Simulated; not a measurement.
# Fe2C2O6, r2SCAN: a self-consistent calculation at fixed positions

Program: an electronic-structure code (development build), plane waves with its own PAW datasets. The cell matches entry 2104746 of the Crystallography Open Database, at 1.049 times its volume per atom.

## Input

Lengths are in Å, energies in eV and positions fractional. Keys for the starting density, mixing and convergence are left out.

```yaml
crystal:
  lattice:
    - [2.38117856, 1.37477498, 5.21064005]
    - [-2.38117856, 1.37477498, 5.21064005]
    - [0.0, -2.74954997, 5.21064005]
  atoms:
    - { symbol: Fe, position: [0.0, 0.0, 0.0] }
    - { symbol: Fe, position: [0.5, 0.5, 0.5] }
    - { symbol: C, position: [0.25, 0.25, 0.25] }
    - { symbol: C, position: [0.75, 0.75, 0.75] }
    - { symbol: O, position: [0.52427, 0.97573, 0.25] }
    - { symbol: O, position: [0.25, 0.52427, 0.97573] }
    - { symbol: O, position: [0.97573, 0.25, 0.52427] }
    - { symbol: O, position: [0.47573, 0.02427, 0.75] }
    - { symbol: O, position: [0.75, 0.47573, 0.02427] }
    - { symbol: O, position: [0.02427, 0.75, 0.47573] }
kpoints:
  mp_grid: { grid: [5, 5, 5], shift: [0.0, 0.0, 0.0] }
magnetization:
  spin_polarized: true
scf:
  occupations: { method: fermi_dirac }
hamiltonian:
  pseudopotentials: { kind: paw }
  xc: r2scan
basis:
  ecutwfc: 500
```

## Result

- Free energy: -12885.1899 eV per cell, -1288.5190 eV per atom (its zero depends on the PAW datasets)
- Energy extrapolated to zero smearing: -12885.1860 eV per cell
- Valence electrons: 76
- k-points at the start of the run: 63 (the crystal's symmetry wasn't imposed)
- Spin: collinear
- Total spin moment of the cell: about 0.0 μB

Electrons near each atom are the smooth valence density's integral over a sphere (radii in Å: Fe 1.40, C 1.06, O 0.95). The spheres may overlap, only waves up to 11 Å⁻¹ are summed, and the values aren't ionic charges. The spin moments are the program's own, from other spheres that don't overlap.

| Atom | Electrons | Spin moment, μB |
|---|---|---|
| Fe 1 | 15.11 | -3.50 |
| Fe 2 | 15.11 | 3.50 |
| C 3 | 5.70 | 0.00 |
| C 4 | 5.70 | 0.00 |
| O 5 | 5.96 | 0.00 |
| O 6 | 5.96 | 0.00 |
| O 7 | 5.96 | 0.00 |
| O 8 | 5.96 | 0.00 |
| O 9 | 5.96 | 0.00 |
| O 10 | 5.96 | 0.00 |

Long-wave Fourier components of the smooth valence density, as its integral over the cell times exp(-iG·r), in electrons:

| h k l | d, Å | Re | Im |
|---|---|---|---|
| 0 0 1 | 3.988 | 0.03 | 0.00 |
| 0 1 0 | 3.988 | -0.03 | 0.00 |
| 1 1 0 | 3.648 | 13.0 | 0.00 |
| 0 1 1 | 3.648 | 13.2 | 0.00 |
| 1 0 1 | 3.648 | 13.0 | 0.00 |
| 1 1 2 | 2.837 | 31.6 | 0.00 |
| 1 2 1 | 2.837 | 31.6 | 0.00 |
| 2 1 1 | 2.837 | 31.4 | 0.00 |
| 2 2 2 | 2.605 | -6.70 | 0.00 |
| 2 2 1 | 2.491 | -0.04 | 0.00 |
| 2 1 2 | 2.491 | 0.04 | 0.00 |
| 0 1 -1 | 2.381 | 12.9 | 0.00 |
| 1 0 -1 | 2.381 | 13.0 | 0.00 |
| 1 -1 0 | 2.381 | 13.0 | 0.00 |

This state isn't known to be the ground state.
